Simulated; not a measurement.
# B3N6LiSr4, PBE: a self-consistent calculation at fixed positions

Program: an electronic-structure code (development build), plane waves with its own PAW datasets. The cell matches entry 8103449 of the Crystallography Open Database, at 0.999 times its volume per atom.

## Input

Lengths are in Å, energies in eV and positions fractional. Keys for the starting density, mixing and convergence are left out.

```yaml
crystal:
  lattice:
    - [-3.727299, 3.727299, 3.727299]
    - [3.727299, -3.727299, 3.727299]
    - [3.727299, 3.727299, -3.727299]
  atoms:
    - { symbol: B, position: [0.0, 0.5, 0.5] }
    - { symbol: B, position: [0.5, 0.0, 0.5] }
    - { symbol: B, position: [0.5, 0.5, 0.0] }
    - { symbol: "N", position: [0.0, 0.3179, 0.3179] }
    - { symbol: "N", position: [0.3179, 0.0, 0.3179] }
    - { symbol: "N", position: [0.0, 0.6821, 0.6821] }
    - { symbol: "N", position: [0.6821, 0.0, 0.6821] }
    - { symbol: "N", position: [0.3179, 0.3179, 0.0] }
    - { symbol: "N", position: [0.6821, 0.6821, 0.0] }
    - { symbol: Li, position: [0.0, 0.0, 0.0] }
    - { symbol: Sr, position: [0.5, 0.5, 0.5] }
    - { symbol: Sr, position: [0.5, 0.0, 0.0] }
    - { symbol: Sr, position: [0.0, 0.0, 0.5] }
    - { symbol: Sr, position: [0.0, 0.5, 0.0] }
kpoints:
  mp_grid: { grid: [4, 4, 4], shift: [0.5, 0.5, 0.5] }
magnetization:
  spin_polarized: false
scf:
  occupations: { method: fermi_dirac }
  lower_state_search: "off"
hamiltonian:
  pseudopotentials: { kind: paw }
  xc: pbe
basis:
  ecutwfc: 420
```

## Result

- Free energy: -17168.5298 eV per cell, -1226.3236 eV per atom (its zero depends on the PAW datasets)
- Energy extrapolated to zero smearing: -17168.5298 eV per cell
- Valence electrons: 82
- k-points at the start of the run: 6
- Spin: not polarised

Electrons near each atom are the smooth valence density's integral over a sphere (radii in Å: B 1.15, N 1.02, Li 1.40, Sr 1.40). The spheres may overlap, only waves up to 11 Å⁻¹ are summed, and the values aren't ionic charges.

| Atom | Electrons |
|---|---|
| B 1 | 4.33 |
| B 2 | 4.33 |
| B 3 | 4.33 |
| N 4 | 5.07 |
| N 5 | 5.07 |
| N 6 | 5.07 |
| N 7 | 5.07 |
| N 8 | 5.07 |
| N 9 | 5.07 |
| Li 10 | 2.76 |
| Sr 11 | 8.10 |
| Sr 12 | 8.10 |
| Sr 13 | 8.10 |
| Sr 14 | 8.10 |

Long-wave Fourier components of the smooth valence density, as its integral over the cell times exp(-iG·r), in electrons:

| h k l | d, Å | Re | Im |
|---|---|---|---|
| 0 0 1 | 5.271 | 1.86 | 0.00 |
| 0 1 0 | 5.271 | 1.86 | 0.00 |
| 0 1 -1 | 5.271 | 1.86 | 0.00 |
| 1 0 0 | 5.271 | 1.86 | 0.00 |
| 1 0 -1 | 5.271 | 1.86 | 0.00 |
| 1 -1 0 | 5.271 | 1.86 | 0.00 |
| 1 1 -1 | 3.727 | -5.18 | 0.00 |
| 1 -1 1 | 3.727 | -5.18 | 0.00 |
| 1 -1 -1 | 3.727 | -5.18 | 0.00 |
| 0 1 1 | 3.043 | -10.2 | 0.00 |
| 0 1 -2 | 3.043 | -10.2 | 0.00 |
| 0 2 -1 | 3.043 | -10.2 | 0.00 |
| 1 0 1 | 3.043 | -10.2 | 0.00 |
| 1 0 -2 | 3.043 | -10.2 | 0.00 |

This state isn't known to be the ground state.
